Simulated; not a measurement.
# LuNi, r2SCAN: a self-consistent calculation at fixed positions

Program: an electronic-structure code (development build), plane waves with its own PAW datasets. The cell is a known structure type with other elements put in, at an estimated volume. It was generated, and needn't be a real material.

## Input

Lengths are in Å, energies in eV and positions fractional. Keys for the starting density, mixing and convergence are left out.

```yaml
crystal:
  lattice:
    - [3.346197, 0.0, 0.0]
    - [0.0, 3.346197, 0.0]
    - [0.0, 0.0, 3.346197]
  atoms:
    - { symbol: Lu, position: [0.0, 0.0, 0.0] }
    - { symbol: Ni, position: [0.5, 0.5, 0.5] }
kpoints:
  mp_grid: { grid: [5, 5, 5], shift: [0.0, 0.0, 0.0] }
magnetization:
  spin_polarized: false
scf:
  occupations: { method: gaussian, width: 0.0565 }
  lower_state_search: "off"
hamiltonian:
  pseudopotentials: { kind: paw }
  xc: r2scan
basis:
  ecutwfc: 500
```

## Result

- Free energy: -20589.7294 eV per cell, -10294.8647 eV per atom (its zero depends on the PAW datasets)
- Energy extrapolated to zero smearing: -20589.7267 eV per cell
- Valence electrons: 43
- k-points at the start of the run: 10
- Spin: not polarised

Electrons near each atom are the smooth valence density's integral over a sphere (radii in Å: Lu 1.40, Ni 1.38). The spheres may overlap, only waves up to 11 Å⁻¹ are summed, and the values aren't ionic charges.

| Atom | Electrons |
|---|---|
| Lu 1 | 22.93 |
| Ni 2 | 17.57 |

Long-wave Fourier components of the smooth valence density, as the integral over the cell of the density times exp(-iG·r), in electrons:

| h k l | d, Å | Re | Im |
|---|---|---|---|
| 0 0 1 | 3.346 | 3.86 | 0.00 |
| 0 1 0 | 3.346 | 3.86 | 0.00 |
| 1 0 0 | 3.346 | 3.86 | 0.00 |
| 0 1 1 | 2.366 | 26.5 | 0.00 |
| 0 1 -1 | 2.366 | 26.5 | 0.00 |
| 1 0 1 | 2.366 | 26.5 | 0.00 |
| 1 0 -1 | 2.366 | 26.5 | 0.00 |
| 1 1 0 | 2.366 | 26.5 | 0.00 |
| 1 -1 0 | 2.366 | 26.5 | 0.00 |
| 1 1 1 | 1.932 | 2.05 | 0.00 |
| 1 1 -1 | 1.932 | 2.05 | 0.00 |
| 1 -1 1 | 1.932 | 2.05 | 0.00 |
| 1 -1 -1 | 1.932 | 2.05 | 0.00 |
| 0 0 2 | 1.673 | 19.0 | 0.00 |

This state isn't known to be the ground state. Spin polarisation was switched off, and a magnetic state may lie much lower.
